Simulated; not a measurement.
# Ge2W, a composed functional +U: a self-consistent calculation at fixed positions

Program: an electronic-structure code (development build), plane waves with its own PAW datasets. The cell is strained, with displaced atoms. It was generated, and needn't be a real material.

## Input

Lengths are in Å, energies in eV and positions fractional. Keys for the starting density, mixing and convergence are left out.

```yaml
crystal:
  lattice:
    - [-0.014397, 3.412389, 0.032116]
    - [3.423791, -0.014397, 0.026616]
    - [1.67186, 1.659373, -4.160365]
  atoms:
    - { symbol: Ge, position: [0.244522, 0.282633, 0.362056] }
    - { symbol: Ge, position: [0.812932, 0.729871, 0.613117] }
    - { symbol: W, position: [0.013847, 0.979359, 0.029666] }
kpoints:
  mp_grid: { grid: [6, 6, 4], shift: [0.0, 0.5, 0.0] }
magnetization:
  spin_polarized: false
scf:
  occupations: { method: fermi_dirac }
  lower_state_search: "off"
hamiltonian:
  pseudopotentials: { kind: paw }
  xc: { exchange: r2scan, correlation: pbe }
  hubbard: { projectors: atomic, sites: [{ species: W, l: d, u_eff: 1.79 }] }
basis:
  ecutwfc: 500
```

## Result

- Free energy: -18994.9196 eV per cell, -6331.6399 eV per atom (its zero depends on the PAW datasets)
- Energy extrapolated to zero smearing: -18994.9049 eV per cell
- Valence electrons: 42
- k-points at the start of the run: 72
- Spin: not polarised

Electrons near each atom are the smooth valence density's integral over a sphere (radii in Å: Ge 1.40, W 1.40). The spheres may overlap, only waves up to 11 Å⁻¹ are summed, and the values aren't ionic charges.

| Atom | Electrons |
|---|---|
| Ge 1 | 13.55 |
| Ge 2 | 13.49 |
| W 3 | 12.43 |

Eigenvalues of the Hubbard occupation matrices (for one spin):

- W 3 5d: 0.60 0.65 0.68 0.71 0.75

Long-wave Fourier components of the smooth valence density, as its integral over the cell times exp(-iG·r), in electrons:

| h k l | d, Å | Re | Im |
|---|---|---|---|
| 0 0 1 | 4.189 | -6.14 | -3.12 |
| 0 1 0 | 3.187 | 4.51 | 1.16 |
| 1 0 0 | 3.181 | 12.0 | -1.44 |
| 0 1 1 | 3.152 | -3.85 | -0.91 |
| 1 0 1 | 3.139 | -9.23 | -0.41 |
| 1 -1 0 | 2.427 | 21.0 | -3.40 |
| 1 1 1 | 2.406 | 16.4 | -2.35 |
| 1 0 -1 | 2.181 | 12.7 | -1.68 |
| 0 1 -1 | 2.181 | 16.9 | -0.06 |
| 0 1 2 | 2.147 | 19.3 | 0.69 |
| 1 0 2 | 2.141 | 18.8 | -2.33 |
| 1 1 0 | 2.109 | -10.5 | 3.52 |
| 1 -1 -1 | 2.102 | -9.37 | 2.94 |
| 1 -1 1 | 2.098 | -2.03 | -1.34 |

This state isn't known to be the ground state.
